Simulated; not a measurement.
# Ce2H2Ge2Co2Pr3Mg3Pt3, PBE: a self-consistent calculation at fixed positions

Program: an electronic-structure code (development build), plane waves with its own PAW datasets. The cell is a stack of two films. It was generated, and needn't be a real material.

## Input

Lengths are in Å, energies in eV and positions fractional. Keys for the starting density, mixing and convergence are left out.

```yaml
crystal:
  lattice:
    - [7.475393, 0.044212, -0.005699]
    - [0.023663, 4.017544, 0.043188]
    - [-0.008233, 0.116571, 10.899666]
  atoms:
    - { symbol: Ce, position: [0.184773, 0.824182, 0.088703] }
    - { symbol: Ce, position: [0.886652, 0.308318, 0.255955] }
    - { symbol: H, position: [0.000127, 0.890084, 0.278077] }
    - { symbol: H, position: [0.022885, 0.245832, 0.089952] }
    - { symbol: Ge, position: [0.708438, 0.832335, 0.102032] }
    - { symbol: Ge, position: [0.370079, 0.390867, 0.272313] }
    - { symbol: Co, position: [0.51922, 0.270475, 0.086641] }
    - { symbol: Co, position: [0.533388, 0.818993, 0.281882] }
    - { symbol: Pr, position: [0.539441, 0.458683, 0.611299] }
    - { symbol: Pr, position: [0.049418, 0.385571, 0.534475] }
    - { symbol: Pr, position: [0.939102, 0.500741, 0.878986] }
    - { symbol: Mg, position: [0.728194, 0.863868, 0.450045] }
    - { symbol: Mg, position: [0.229441, 0.880713, 0.756817] }
    - { symbol: Mg, position: [0.603788, 0.864398, 0.906481] }
    - { symbol: Pt, position: [0.355841, 0.398139, 0.893739] }
    - { symbol: Pt, position: [0.841503, 0.059115, 0.723228] }
    - { symbol: Pt, position: [0.39303, 0.905139, 0.511379] }
kpoints:
  mp_grid: { grid: [3, 5, 2], shift: [0.0, 0.0, 0.0] }
magnetization:
  spin_polarized: false
scf:
  occupations: { method: fermi_dirac }
  lower_state_search: "off"
hamiltonian:
  pseudopotentials: { kind: paw }
  xc: pbe
basis:
  ecutwfc: 420
```

## Result

- Free energy: -96172.1788 eV per cell, -5657.1870 eV per atom (its zero depends on the PAW datasets)
- Energy extrapolated to zero smearing: -96171.3150 eV per cell
- Valence electrons: 211
- k-points at the start of the run: 16
- Spin: not polarised

Electrons near each atom are the smooth valence density's integral over a sphere (radii in Å: Ce 1.40, H 0.66, Ge 1.40, Co 1.39, Pr 1.40, Mg 1.40, Pt 1.40). The spheres may overlap, only waves up to 11 Å⁻¹ are summed, and the values aren't ionic charges.

| Atom | Electrons |
|---|---|
| Ce 1 | 9.37 |
| Ce 2 | 9.50 |
| H 3 | 0.70 |
| H 4 | 0.71 |
| Ge 5 | 13.30 |
| Ge 6 | 13.16 |
| Co 7 | 16.83 |
| Co 8 | 16.92 |
| Pr 9 | 10.83 |
| Pr 10 | 10.45 |
| Pr 11 | 10.62 |
| Mg 12 | 9.32 |
| Mg 13 | 9.13 |
| Mg 14 | 9.33 |
| Pt 15 | 17.04 |
| Pt 16 | 17.09 |
| Pt 17 | 17.25 |

Long-wave Fourier components of the smooth valence density, as its integral over the cell times exp(-iG·r), in electrons:

| h k l | d, Å | Re | Im |
|---|---|---|---|
| 0 0 1 | 10.898 | 9.92 | -5.04 |
| 1 0 0 | 7.475 | -42.1 | 5.33 |
| 1 0 -1 | 6.169 | -8.90 | -22.8 |
| 1 0 1 | 6.159 | -0.40 | 26.5 |
| 0 0 2 | 5.449 | -3.78 | -6.03 |
| 1 0 -2 | 4.407 | -19.4 | -7.93 |
| 1 0 2 | 4.400 | -0.72 | -4.40 |
| 0 1 0 | 4.017 | 10.4 | 5.91 |
| 0 1 1 | 3.795 | -4.81 | -5.76 |
| 0 1 -1 | 3.743 | -16.2 | -11.3 |
| 2 0 0 | 3.737 | 13.5 | 20.5 |
| 0 0 3 | 3.633 | -17.3 | 9.88 |
| 1 1 0 | 3.556 | -13.0 | 9.79 |
| 2 0 -1 | 3.537 | 7.15 | 4.65 |

This state isn't known to be the ground state.
